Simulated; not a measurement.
# Re2Fe2O8Co, PBE: a self-consistent calculation at fixed positions

Program: an electronic-structure code (development build), plane waves with its own PAW datasets. The cell is a crystal's, with a point defect. It was generated, and needn't be a real material.

## Input

Lengths are in Å, energies in eV and positions fractional. Keys for the starting density, mixing and convergence are left out.

```yaml
crystal:
  lattice:
    - [5.039258, -0.031991, -0.070421]
    - [-0.037517, 5.835671, -0.083424]
    - [-0.331307, -0.073537, 5.285118]
  atoms:
    - { symbol: Re, position: [0.004478, 0.170532, 0.253316] }
    - { symbol: Re, position: [0.000651, 0.822603, 0.742635] }
    - { symbol: Fe, position: [0.50337, 0.673729, 0.258347] }
    - { symbol: Fe, position: [0.490649, 0.322455, 0.751549] }
    - { symbol: O, position: [0.207908, 0.109377, 0.935854] }
    - { symbol: O, position: [0.796305, 0.094012, 0.548283] }
    - { symbol: O, position: [0.791292, 0.903607, 0.064023] }
    - { symbol: O, position: [0.207987, 0.904668, 0.435006] }
    - { symbol: O, position: [0.256295, 0.359987, 0.376208] }
    - { symbol: O, position: [0.734515, 0.370037, 0.111541] }
    - { symbol: O, position: [0.738202, 0.620323, 0.603508] }
    - { symbol: O, position: [0.258529, 0.617871, 0.881656] }
    - { symbol: Co, position: [0.506018, 0.131905, 0.205434] }
kpoints:
  mp_grid: { grid: [4, 3, 4], shift: [0.0, 0.5, 0.0] }
magnetization:
  spin_polarized: false
scf:
  occupations: { method: fermi_dirac }
  lower_state_search: "off"
hamiltonian:
  pseudopotentials: { kind: paw }
  xc: pbe
basis:
  ecutwfc: 420
```

## Result

- Free energy: -40352.2849 eV per cell, -3104.0219 eV per atom (its zero depends on the PAW datasets)
- Energy extrapolated to zero smearing: -40351.9713 eV per cell
- Valence electrons: 127
- k-points at the start of the run: 26
- Spin: not polarised

Electrons near each atom are the smooth valence density's integral over a sphere (radii in Å: Re 1.40, Fe 1.40, O 0.95, Co 1.39). The spheres may overlap, only waves up to 11 Å⁻¹ are summed, and the values aren't ionic charges.

| Atom | Electrons |
|---|---|
| Re 1 | 14.64 |
| Re 2 | 13.98 |
| Fe 3 | 15.16 |
| Fe 4 | 15.17 |
| O 5 | 5.67 |
| O 6 | 5.65 |
| O 7 | 5.64 |
| O 8 | 5.63 |
| O 9 | 5.79 |
| O 10 | 5.68 |
| O 11 | 5.64 |
| O 12 | 5.60 |
| Co 13 | 17.14 |

Long-wave Fourier components of the smooth valence density, as its integral over the cell times exp(-iG·r), in electrons:

| h k l | d, Å | Re | Im |
|---|---|---|---|
| 0 1 0 | 5.833 | 11.4 | -12.3 |
| 0 0 1 | 5.278 | 2.58 | -15.4 |
| 1 0 0 | 5.025 | -15.1 | -0.36 |
| 0 1 -1 | 3.971 | 12.0 | 5.72 |
| 0 1 1 | 3.859 | -7.91 | -14.3 |
| 1 -1 0 | 3.835 | 17.8 | -9.92 |
| 1 0 -1 | 3.788 | -6.07 | -13.5 |
| 1 1 0 | 3.780 | 14.8 | 10.8 |
| 1 0 1 | 3.507 | -2.38 | 12.5 |
| 1 1 -1 | 3.191 | 22.9 | -3.14 |
| 1 -1 -1 | 3.163 | -28.3 | -10.4 |
| 1 -1 1 | 3.046 | 20.8 | 5.49 |
| 1 1 1 | 2.967 | -26.5 | 11.1 |
| 0 2 0 | 2.917 | -18.3 | -13.3 |

This state isn't known to be the ground state.
